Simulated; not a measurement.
# Mg2W2O8Zn, r2SCAN: a self-consistent calculation at fixed positions

Program: an electronic-structure code (development build), plane waves with its own PAW datasets. The cell is a crystal's, with a point defect. It was generated, and needn't be a real material.

## Input

Lengths are in Å, energies in eV and positions fractional. Keys for the starting density, mixing and convergence are left out.

```yaml
crystal:
  lattice:
    - [4.900345, 0.057212, 0.03917]
    - [0.069256, 5.884027, 0.012033]
    - [-0.042451, 0.009475, 5.054382]
  atoms:
    - { symbol: Mg, position: [0.491884, 0.678327, 0.262672] }
    - { symbol: Mg, position: [0.494376, 0.330408, 0.760196] }
    - { symbol: W, position: [0.989771, 0.194851, 0.235896] }
    - { symbol: W, position: [0.000988, 0.807477, 0.75518] }
    - { symbol: O, position: [0.217519, 0.106238, 0.945408] }
    - { symbol: O, position: [0.767218, 0.11006, 0.565717] }
    - { symbol: O, position: [0.772936, 0.897588, 0.081889] }
    - { symbol: O, position: [0.203111, 0.885879, 0.434037] }
    - { symbol: O, position: [0.26539, 0.371082, 0.409947] }
    - { symbol: O, position: [0.733809, 0.382686, 0.099602] }
    - { symbol: O, position: [0.737579, 0.618705, 0.595777] }
    - { symbol: O, position: [0.265405, 0.622783, 0.902607] }
    - { symbol: Zn, position: [0.018534, 0.274368, 0.750275] }
kpoints:
  mp_grid: { grid: [4, 3, 4], shift: [0.5, 0.0, 0.5] }
magnetization:
  spin_polarized: false
scf:
  occupations: { method: gaussian, width: 0.0469 }
  lower_state_search: "off"
hamiltonian:
  pseudopotentials: { kind: paw }
  xc: r2scan
basis:
  ecutwfc: 500
```

## Result

- Free energy: -32525.8692 eV per cell, -2501.9899 eV per atom (its zero depends on the PAW datasets)
- Energy extrapolated to zero smearing: -32525.8660 eV per cell
- Valence electrons: 108
- k-points at the start of the run: 24
- Spin: not polarised

Electrons near each atom are the smooth valence density's integral over a sphere (radii in Å: Mg 1.40, W 1.40, O 0.95, Zn 1.40). The spheres may overlap, only waves up to 11 Å⁻¹ are summed, and the values aren't ionic charges.

| Atom | Electrons |
|---|---|
| Mg 1 | 9.30 |
| Mg 2 | 9.51 |
| W 3 | 13.30 |
| W 4 | 12.98 |
| O 5 | 5.94 |
| O 6 | 5.80 |
| O 7 | 5.70 |
| O 8 | 5.74 |
| O 9 | 5.76 |
| O 10 | 5.83 |
| O 11 | 5.75 |
| O 12 | 5.80 |
| Zn 13 | 12.81 |

Long-wave Fourier components of the smooth valence density, as its integral over the cell times exp(-iG·r), in electrons:

| h k l | d, Å | Re | Im |
|---|---|---|---|
| 0 1 0 | 5.883 | -0.51 | -10.4 |
| 0 0 1 | 5.054 | 0.74 | 9.44 |
| 1 0 0 | 4.899 | 16.2 | -1.01 |
| 0 1 1 | 3.841 | 4.15 | -3.92 |
| 0 1 -1 | 3.826 | -2.88 | 0.97 |
| 1 1 0 | 3.809 | 15.8 | -8.17 |
| 1 -1 0 | 3.722 | 16.2 | 9.57 |
| 1 0 -1 | 3.519 | -1.08 | -8.92 |
| 1 0 1 | 3.517 | 2.78 | 8.35 |
| 1 1 1 | 3.045 | -15.8 | -3.04 |
| 1 1 -1 | 3.039 | 16.6 | 1.97 |
| 1 -1 -1 | 3.001 | -16.1 | -0.28 |
| 1 -1 1 | 2.993 | 16.2 | 0.42 |
| 0 2 0 | 2.941 | -22.4 | 2.94 |

This state isn't known to be the ground state.
